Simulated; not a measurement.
# CdRb2Te2O6, a composed functional: a self-consistent calculation at fixed positions

Program: an electronic-structure code (development build), plane waves with its own PAW datasets. The cell is a known structure type with other elements put in, then strained and with its atoms displaced. It was generated, and needn't be a real material.

## Input

Lengths are in Å, energies in eV and positions fractional. Keys for the starting density, mixing and convergence are left out.

```yaml
crystal:
  lattice:
    - [6.064041, 0.060478, 0.002276]
    - [-2.979645, 5.098539, -0.042913]
    - [-3.011967, 1.624356, 6.725374]
  atoms:
    - { symbol: Cd, position: [0.003419, 0.007703, 0.999802] }
    - { symbol: Rb, position: [0.802642, 0.188059, 0.411638] }
    - { symbol: Rb, position: [0.203071, 0.804995, 0.592142] }
    - { symbol: Te, position: [0.628492, 0.377728, 0.881408] }
    - { symbol: Te, position: [0.372798, 0.629768, 0.120891] }
    - { symbol: O, position: [0.742762, 0.257146, 0.773256] }
    - { symbol: O, position: [0.7486, 0.720802, 0.774927] }
    - { symbol: O, position: [0.27968, 0.257013, 0.767418] }
    - { symbol: O, position: [0.258532, 0.740698, 0.227721] }
    - { symbol: O, position: [0.716163, 0.740442, 0.226846] }
    - { symbol: O, position: [0.256116, 0.27996, 0.23068] }
kpoints:
  mp_grid: { grid: [4, 4, 3], shift: [0.5, 0.5, 0.0] }
magnetization:
  spin_polarized: false
scf:
  occupations: { method: gaussian, width: 0.2184 }
  lower_state_search: "off"
hamiltonian:
  pseudopotentials: { kind: paw }
  xc:
    exchange: { pbe: { weight: 1.0, kappa: 0.952, mu: 0.2483 } }
    correlation: pbe
basis:
  ecutwfc: 420
```

## Result

- Free energy: -32288.7107 eV per cell, -2935.3373 eV per atom (its zero depends on the PAW datasets)
- Energy extrapolated to zero smearing: -32288.7107 eV per cell
- Valence electrons: 106
- k-points at the start of the run: 24
- Spin: not polarised

Electrons near each atom are the smooth valence density's integral over a sphere (radii in Å: Cd 1.40, Rb 1.40, Te 1.40, O 0.95). The spheres may overlap, only waves up to 11 Å⁻¹ are summed, and the values aren't ionic charges.

| Atom | Electrons |
|---|---|
| Cd 1 | 18.50 |
| Rb 2 | 7.46 |
| Rb 3 | 7.46 |
| Te 4 | 15.69 |
| Te 5 | 15.86 |
| O 6 | 5.82 |
| O 7 | 5.82 |
| O 8 | 5.76 |
| O 9 | 5.88 |
| O 10 | 5.79 |
| O 11 | 5.79 |

Long-wave Fourier components of the smooth valence density, as its integral over the cell times exp(-iG·r), in electrons:

| h k l | d, Å | Re | Im |
|---|---|---|---|
| 0 0 1 | 6.740 | 30.6 | 0.02 |
| 1 0 0 | 5.087 | 0.44 | -0.40 |
| 1 -1 -1 | 5.001 | 0.29 | -0.10 |
| 0 1 0 | 4.990 | 0.72 | -0.32 |
| 1 0 -1 | 4.685 | 17.0 | -0.25 |
| 1 -1 0 | 4.623 | 16.8 | 0.85 |
| 0 1 1 | 4.543 | 16.2 | -0.31 |
| 1 0 1 | 3.633 | -14.1 | 0.55 |
| 0 1 -1 | 3.629 | -14.7 | -0.18 |
| 1 -1 -2 | 3.599 | -14.3 | -0.34 |
| 0 0 2 | 3.370 | -8.03 | -0.03 |
| 1 0 -2 | 3.219 | 41.2 | -0.08 |
| 1 -1 1 | 3.200 | 40.5 | 0.07 |
| 0 1 2 | 3.150 | 40.2 | -0.97 |

This state isn't known to be the ground state.
